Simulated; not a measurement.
# K4F10Sb2, r2SCAN: a self-consistent calculation at fixed positions

Program: an electronic-structure code (development build), plane waves with its own PAW datasets. The cell is strained, with displaced atoms. It was generated, and needn't be a real material.

## Input

Lengths are in Å, energies in eV and positions fractional. Keys for the starting density, mixing and convergence are left out.

```yaml
crystal:
  lattice:
    - [6.008397, -0.009263, -0.023511]
    - [3.014325, -6.62686, 0.001023]
    - [0.024435, 0.012147, -6.296966]
  atoms:
    - { symbol: K, position: [0.727168, 0.493529, 0.711051] }
    - { symbol: K, position: [0.277691, 0.508984, 0.269347] }
    - { symbol: F, position: [0.380051, 0.749507, 0.951192] }
    - { symbol: F, position: [0.628418, 0.262642, 0.44624] }
    - { symbol: F, position: [0.079288, 0.259475, 0.048713] }
    - { symbol: F, position: [0.839855, 0.768103, 0.527801] }
    - { symbol: F, position: [0.702, 0.235976, 0.03908] }
    - { symbol: F, position: [0.375914, 0.751235, 0.516763] }
    - { symbol: F, position: [0.861443, 0.747397, 0.96361] }
    - { symbol: F, position: [0.16638, 0.230526, 0.491398] }
    - { symbol: F, position: [0.246035, 0.545628, 0.750429] }
    - { symbol: F, position: [0.728224, 0.49971, 0.253488] }
    - { symbol: K, position: [0.59044, 0.830001, 0.2378] }
    - { symbol: K, position: [0.429442, 0.125374, 0.746925] }
    - { symbol: Sb, position: [0.089311, 0.837119, 0.751499] }
    - { symbol: Sb, position: [0.917471, 0.19352, 0.261556] }
kpoints:
  mp_grid: { grid: [4, 3, 3], shift: [0.0, 0.5, 0.5] }
magnetization:
  spin_polarized: false
scf:
  occupations: { method: fermi_dirac }
  lower_state_search: "off"
hamiltonian:
  pseudopotentials: { kind: paw }
  xc: r2scan
basis:
  ecutwfc: 500
```

## Result

- Free energy: -27278.9343 eV per cell, -1704.9334 eV per atom (its zero depends on the PAW datasets)
- Energy extrapolated to zero smearing: -27278.9343 eV per cell
- Valence electrons: 136
- k-points at the start of the run: 19
- Spin: not polarised

Electrons near each atom are the smooth valence density's integral over a sphere (radii in Å: K 1.40, F 0.96, Sb 1.40). The spheres may overlap, only waves up to 11 Å⁻¹ are summed, and the values aren't ionic charges.

| Atom | Electrons |
|---|---|
| K 1 | 7.88 |
| K 2 | 7.86 |
| F 3 | 6.77 |
| F 4 | 6.81 |
| F 5 | 6.85 |
| F 6 | 6.72 |
| F 7 | 6.84 |
| F 8 | 6.75 |
| F 9 | 6.73 |
| F 10 | 6.76 |
| F 11 | 6.79 |
| F 12 | 6.79 |
| K 13 | 8.09 |
| K 14 | 7.93 |
| Sb 15 | 13.14 |
| Sb 16 | 13.94 |

Long-wave Fourier components of the smooth valence density, as the integral over the cell of the density times exp(-iG·r), in electrons:

| h k l | d, Å | Re | Im |
|---|---|---|---|
| 0 1 0 | 6.622 | -7.03 | 2.42 |
| 0 0 1 | 6.297 | -3.86 | -1.02 |
| 1 1 0 | 5.478 | 13.9 | -7.82 |
| 1 0 0 | 5.465 | 6.10 | 4.09 |
| 0 1 -1 | 4.572 | 23.1 | -2.69 |
| 0 1 1 | 4.554 | -20.3 | 5.22 |
| 1 0 1 | 4.145 | 23.2 | 3.15 |
| 1 1 1 | 4.144 | -15.1 | -1.96 |
| 1 1 -1 | 4.122 | 17.8 | -0.81 |
| 1 0 -1 | 4.110 | -14.1 | 2.52 |
| 1 2 0 | 3.563 | -13.7 | -2.40 |
| 1 -1 0 | 3.552 | -2.75 | 4.09 |
| 0 2 0 | 3.311 | -38.1 | -1.60 |
| 0 0 2 | 3.148 | -9.39 | 0.52 |

This state isn't known to be the ground state.
